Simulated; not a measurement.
# Ru12B4, a composed functional: a self-consistent calculation at fixed positions

Program: an electronic-structure code (development build), plane waves with its own PAW datasets. The cell is a known structure type with other elements put in, at an estimated volume. It was generated, and needn't be a real material.

## Input

Lengths are in Å, energies in eV and positions fractional. Keys for the starting density, mixing and convergence are left out.

```yaml
crystal:
  lattice:
    - [5.658668, 0.0, 0.0]
    - [0.0, 7.170565, 0.0]
    - [0.0, 0.0, 4.759137]
  atoms:
    - { symbol: Ru, position: [0.17986, 0.0615, 0.15443] }
    - { symbol: Ru, position: [0.32014, 0.9385, 0.65443] }
    - { symbol: Ru, position: [0.67986, 0.4385, 0.34557] }
    - { symbol: Ru, position: [0.82014, 0.5615, 0.84557] }
    - { symbol: Ru, position: [0.82014, 0.9385, 0.84557] }
    - { symbol: Ru, position: [0.67986, 0.0615, 0.34557] }
    - { symbol: Ru, position: [0.32014, 0.5615, 0.65443] }
    - { symbol: Ru, position: [0.17986, 0.4385, 0.15443] }
    - { symbol: Ru, position: [0.02798, 0.25, 0.63106] }
    - { symbol: Ru, position: [0.47202, 0.75, 0.13106] }
    - { symbol: Ru, position: [0.52798, 0.25, 0.86894] }
    - { symbol: Ru, position: [0.97202, 0.75, 0.36894] }
    - { symbol: B, position: [0.38224, 0.25, 0.438] }
    - { symbol: B, position: [0.11776, 0.75, 0.938] }
    - { symbol: B, position: [0.88224, 0.25, 0.062] }
    - { symbol: B, position: [0.61776, 0.75, 0.562] }
kpoints:
  mp_grid: { grid: [3, 3, 4], shift: [0.0, 0.5, 0.5] }
magnetization:
  spin_polarized: false
scf:
  occupations: { method: fermi_dirac }
  lower_state_search: "off"
hamiltonian:
  pseudopotentials: { kind: paw }
  xc: { exchange: rpw86, correlation: lda }
basis:
  ecutwfc: 420
```

## Result

- Free energy: -72291.9568 eV per cell, -4518.2473 eV per atom (its zero depends on the PAW datasets)
- Energy extrapolated to zero smearing: -72291.6663 eV per cell
- Valence electrons: 204
- k-points at the start of the run: 8
- Spin: not polarised

Electrons near each atom are the smooth valence density's integral over a sphere (radii in Å: Ru 1.40, B 1.15). The spheres may overlap, only waves up to 11 Å⁻¹ are summed, and the values aren't ionic charges.

| Atom | Electrons |
|---|---|
| Ru 1 | 15.44 |
| Ru 2 | 15.44 |
| Ru 3 | 15.44 |
| Ru 4 | 15.44 |
| Ru 5 | 15.44 |
| Ru 6 | 15.44 |
| Ru 7 | 15.44 |
| Ru 8 | 15.44 |
| Ru 9 | 15.36 |
| Ru 10 | 15.36 |
| Ru 11 | 15.36 |
| Ru 12 | 15.36 |
| B 13 | 3.22 |
| B 14 | 3.22 |
| B 15 | 3.22 |
| B 16 | 3.22 |

Long-wave Fourier components of the smooth valence density, as its integral over the cell times exp(-iG·r), in electrons:

| h k l | d, Å | Re | Im |
|---|---|---|---|
| 0 1 1 | 3.965 | 2.36 | 0.00 |
| 0 1 -1 | 3.965 | -2.36 | 0.00 |
| 1 0 1 | 3.642 | -3.54 | 0.00 |
| 1 0 -1 | 3.642 | -3.54 | 0.00 |
| 0 2 0 | 3.585 | 12.1 | 0.00 |
| 1 1 1 | 3.247 | -7.08 | 0.00 |
| 1 1 -1 | 3.247 | -7.08 | 0.00 |
| 1 -1 1 | 3.247 | 7.08 | 0.00 |
| 1 -1 -1 | 3.247 | 7.08 | 0.00 |
| 2 0 0 | 2.829 | -11.7 | 0.00 |
| 2 1 0 | 2.632 | -26.9 | 0.00 |
| 2 -1 0 | 2.632 | 26.9 | 0.00 |
| 1 2 1 | 2.555 | 30.3 | 0.00 |
| 1 2 -1 | 2.555 | 30.3 | 0.00 |

This state isn't known to be the ground state.
